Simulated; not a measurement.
# Yb2Pt6, PBE: a self-consistent calculation at fixed positions

Program: an electronic-structure code (development build), plane waves with its own PAW datasets. The cell matches entry 1539219 of the Crystallography Open Database, at 0.973 times its volume per atom.

## Input

Lengths are in Å, energies in eV and positions fractional. Keys for the starting density, mixing and convergence are left out.

```yaml
crystal:
  lattice:
    - [4.01765309, 4.01765309, 0.0]
    - [4.01765309, -4.01765309, 0.0]
    - [0.0, 0.0, 4.01765309]
  atoms:
    - { symbol: Yb, position: [0.0, 0.0, 0.0] }
    - { symbol: Yb, position: [0.5, 0.5, 0.0] }
    - { symbol: Pt, position: [0.25, 0.75, 0.5] }
    - { symbol: Pt, position: [0.75, 0.25, 0.5] }
    - { symbol: Pt, position: [0.25, 0.25, 0.5] }
    - { symbol: Pt, position: [0.75, 0.75, 0.5] }
    - { symbol: Pt, position: [0.0, 0.5, 0.0] }
    - { symbol: Pt, position: [0.5, 0.0, 0.0] }
kpoints:
  mp_grid: { grid: [3, 3, 5], shift: [0.5, 0.5, 0.0] }
magnetization:
  spin_polarized: true
scf:
  occupations: { method: fermi_dirac, width: 0.0287 }
hamiltonian:
  pseudopotentials: { kind: paw }
  xc: pbe
basis:
  ecutwfc: 420
```

## Result

- Free energy: -102733.5854 eV per cell, -12841.6982 eV per atom (its zero depends on the PAW datasets)
- Energy extrapolated to zero smearing: -102733.5548 eV per cell
- Valence electrons: 156
- k-points at the start of the run: 9
- Spin: collinear
- Total spin moment of the cell: about 1.9 μB

Electrons near each atom are the smooth valence density's integral over a sphere (radii in Å: Yb 1.40, Pt 1.40). The spheres may overlap, only waves up to 11 Å⁻¹ are summed, and the values aren't ionic charges. The spin moments are the program's own, from other spheres that don't overlap.

| Atom | Electrons | Spin moment, μB |
|---|---|---|
| Yb 1 | 22.41 | 0.57 |
| Yb 2 | 22.41 | 0.57 |
| Pt 3 | 17.09 | 0.14 |
| Pt 4 | 17.09 | 0.14 |
| Pt 5 | 17.09 | 0.14 |
| Pt 6 | 17.09 | 0.14 |
| Pt 7 | 17.09 | 0.11 |
| Pt 8 | 17.09 | 0.11 |

Long-wave Fourier components of the smooth valence density, as its integral over the cell times exp(-iG·r), in electrons:

| h k l | d, Å | Re | Im |
|---|---|---|---|
| 0 0 1 | 4.018 | 11.1 | 0.00 |
| 1 1 0 | 4.018 | 11.2 | 0.00 |
| 1 -1 0 | 4.018 | 11.2 | 0.00 |
| 0 2 0 | 2.841 | 11.1 | 0.00 |
| 1 1 1 | 2.841 | 11.1 | 0.00 |
| 1 1 -1 | 2.841 | 11.1 | 0.00 |
| 1 -1 1 | 2.841 | 11.1 | 0.00 |
| 1 -1 -1 | 2.841 | 11.1 | 0.00 |
| 2 0 0 | 2.841 | 11.1 | 0.00 |
| 0 2 1 | 2.320 | 75.4 | 0.00 |
| 0 2 -1 | 2.320 | 75.4 | 0.00 |
| 2 0 1 | 2.320 | 75.4 | 0.00 |
| 2 0 -1 | 2.320 | 75.4 | 0.00 |
| 0 0 2 | 2.009 | 62.2 | 0.00 |

This state isn't known to be the ground state.
